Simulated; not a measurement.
# Ti3CsPb, PBE: a self-consistent calculation at fixed positions

Program: an electronic-structure code (development build), plane waves with its own PAW datasets. The cell is a known structure type with other elements put in, at an estimated volume. It was generated, and needn't be a real material.

## Input

Lengths are in Å, energies in eV and positions fractional. Keys for the starting density, mixing and convergence are left out.

```yaml
crystal:
  lattice:
    - [5.093291, 0.0, 0.0]
    - [0.0, 5.093291, 0.0]
    - [0.0, 0.0, 5.093291]
  atoms:
    - { symbol: Ti, position: [0.0, 0.5, 0.5] }
    - { symbol: Ti, position: [0.5, 0.0, 0.5] }
    - { symbol: Ti, position: [0.5, 0.5, 0.0] }
    - { symbol: Cs, position: [0.0, 0.0, 0.0] }
    - { symbol: Pb, position: [0.5, 0.5, 0.5] }
kpoints:
  mp_grid: { grid: [4, 4, 4], shift: [0.5, 0.5, 0.5] }
magnetization:
  spin_polarized: false
scf:
  occupations: { method: fermi_dirac, width: 0.0948 }
  lower_state_search: "off"
hamiltonian:
  pseudopotentials: { kind: paw }
  xc: pbe
basis:
  ecutwfc: 420
```

## Result

- Free energy: -25068.5648 eV per cell, -5013.7130 eV per atom (its zero depends on the PAW datasets)
- Energy extrapolated to zero smearing: -25068.3726 eV per cell
- Valence electrons: 59
- k-points at the start of the run: 4
- Spin: not polarised

Electrons near each atom are the smooth valence density's integral over a sphere (radii in Å: Ti 1.40, Cs 1.40, Pb 1.40). The spheres may overlap, only waves up to 11 Å⁻¹ are summed, and the values aren't ionic charges.

| Atom | Electrons |
|---|---|
| Ti 1 | 10.78 |
| Ti 2 | 10.78 |
| Ti 3 | 10.78 |
| Cs 4 | 6.71 |
| Pb 5 | 12.76 |

Long-wave Fourier components of the smooth valence density, as its integral over the cell times exp(-iG·r), in electrons:

| h k l | d, Å | Re | Im |
|---|---|---|---|
| 0 0 1 | 5.093 | -14.9 | 0.00 |
| 0 1 0 | 5.093 | -14.9 | 0.00 |
| 1 0 0 | 5.093 | -14.9 | 0.00 |
| 0 1 1 | 3.602 | 4.74 | 0.00 |
| 0 1 -1 | 3.602 | 4.74 | 0.00 |
| 1 0 1 | 3.602 | 4.74 | 0.00 |
| 1 0 -1 | 3.602 | 4.74 | 0.00 |
| 1 1 0 | 3.602 | 4.74 | 0.00 |
| 1 -1 0 | 3.602 | 4.74 | 0.00 |
| 1 1 1 | 2.941 | 16.8 | 0.00 |
| 1 1 -1 | 2.941 | 16.8 | 0.00 |
| 1 -1 1 | 2.941 | 16.8 | 0.00 |
| 1 -1 -1 | 2.941 | 16.8 | 0.00 |
| 0 0 2 | 2.547 | 27.1 | 0.00 |

This state isn't known to be the ground state.
